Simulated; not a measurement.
# Pd9Lu3B3, a composed functional: a self-consistent calculation at fixed positions

Program: an electronic-structure code (development build), plane waves with its own PAW datasets. The cell is a slab in vacuum. It was generated, and needn't be a real material.

## Input

Lengths are in Å, energies in eV and positions fractional. Keys for the starting density, mixing and convergence are left out.

```yaml
crystal:
  lattice:
    - [4.179655, 0.0, 0.0]
    - [-0.139698, 4.106996, 0.0]
    - [0.0, 0.0, 27.79230748]
  atoms:
    - { symbol: Pd, position: [0.508428, 0.994566, 0.3060555] }
    - { symbol: Pd, position: [0.604182, 0.006312, 0.45984773] }
    - { symbol: Pd, position: [0.651313, 0.0522, 0.61405207] }
    - { symbol: Pd, position: [0.542044, 0.534273, 0.38263669] }
    - { symbol: Pd, position: [0.632286, 0.532216, 0.5366022] }
    - { symbol: Pd, position: [0.682149, 0.553235, 0.69409217] }
    - { symbol: Pd, position: [0.013431, 0.513615, 0.30584003] }
    - { symbol: Pd, position: [0.09193, 0.512113, 0.46418135] }
    - { symbol: Pd, position: [0.152075, 0.5397, 0.61716215] }
    - { symbol: Lu, position: [0.041463, 0.012527, 0.38544917] }
    - { symbol: Lu, position: [0.113411, 0.031064, 0.53967386] }
    - { symbol: Lu, position: [0.178167, 0.05445, 0.69415998] }
    - { symbol: B, position: [0.518477, 0.477425, 0.30618885] }
    - { symbol: B, position: [0.577305, 0.502039, 0.45974376] }
    - { symbol: B, position: [0.640955, 0.519615, 0.61449809] }
kpoints:
  mp_grid: { grid: [4, 5, 1], shift: [0.0, 0.5, 0.0] }
magnetization:
  spin_polarized: false
scf:
  occupations: { method: fermi_dirac }
  lower_state_search: "off"
hamiltonian:
  pseudopotentials: { kind: paw }
  xc: { exchange: { pbe: 0.68, rpw86: 0.32 }, correlation: lyp }
efield:
  axis: 3
  dipole_correction: true
basis:
  ecutwfc: 420
```

## Result

- Free energy: -107564.9051 eV per cell, -7170.9937 eV per atom (its zero depends on the PAW datasets)
- Energy extrapolated to zero smearing: -107564.7731 eV per cell
- Valence electrons: 246
- k-points at the start of the run: 11
- Spin: not polarised

Electrons near each atom are the smooth valence density's integral over a sphere (radii in Å: Pd 1.40, Lu 1.40, B 1.15). The spheres may overlap, only waves up to 11 Å⁻¹ are summed, and the values aren't ionic charges.

| Atom | Electrons |
|---|---|
| Pd 1 | 17.49 |
| Pd 2 | 17.69 |
| Pd 3 | 17.69 |
| Pd 4 | 17.58 |
| Pd 5 | 17.59 |
| Pd 6 | 17.35 |
| Pd 7 | 17.42 |
| Pd 8 | 17.65 |
| Pd 9 | 17.62 |
| Lu 10 | 22.90 |
| Lu 11 | 22.92 |
| Lu 12 | 22.78 |
| B 13 | 3.17 |
| B 14 | 3.36 |
| B 15 | 3.36 |

Long-wave Fourier components of the smooth valence density, as its integral over the cell times exp(-iG·r), in electrons:

| h k l | d, Å | Re | Im |
|---|---|---|---|
| 0 0 1 | 27.792 | -168 | 2.06 |
| 0 0 2 | 13.896 | 19.3 | -0.55 |
| 0 0 3 | 9.264 | 53.7 | -2.33 |
| 0 0 4 | 6.948 | -17.6 | 1.23 |
| 0 0 5 | 5.559 | -32.8 | 4.97 |
| 0 0 6 | 4.632 | 19.8 | -10.9 |
| 1 0 0 | 4.177 | 9.57 | -5.84 |
| 1 0 1 | 4.131 | -3.76 | 4.72 |
| 1 0 -1 | 4.131 | -12.1 | 0.10 |
| 0 1 0 | 4.107 | 10.9 | -0.46 |
| 0 1 1 | 4.063 | -2.86 | 3.21 |
| 0 1 -1 | 4.063 | -13.0 | -2.62 |
| 1 0 2 | 4.000 | 0.98 | 3.03 |
| 1 0 -2 | 4.000 | 7.20 | 3.90 |

This state isn't known to be the ground state.
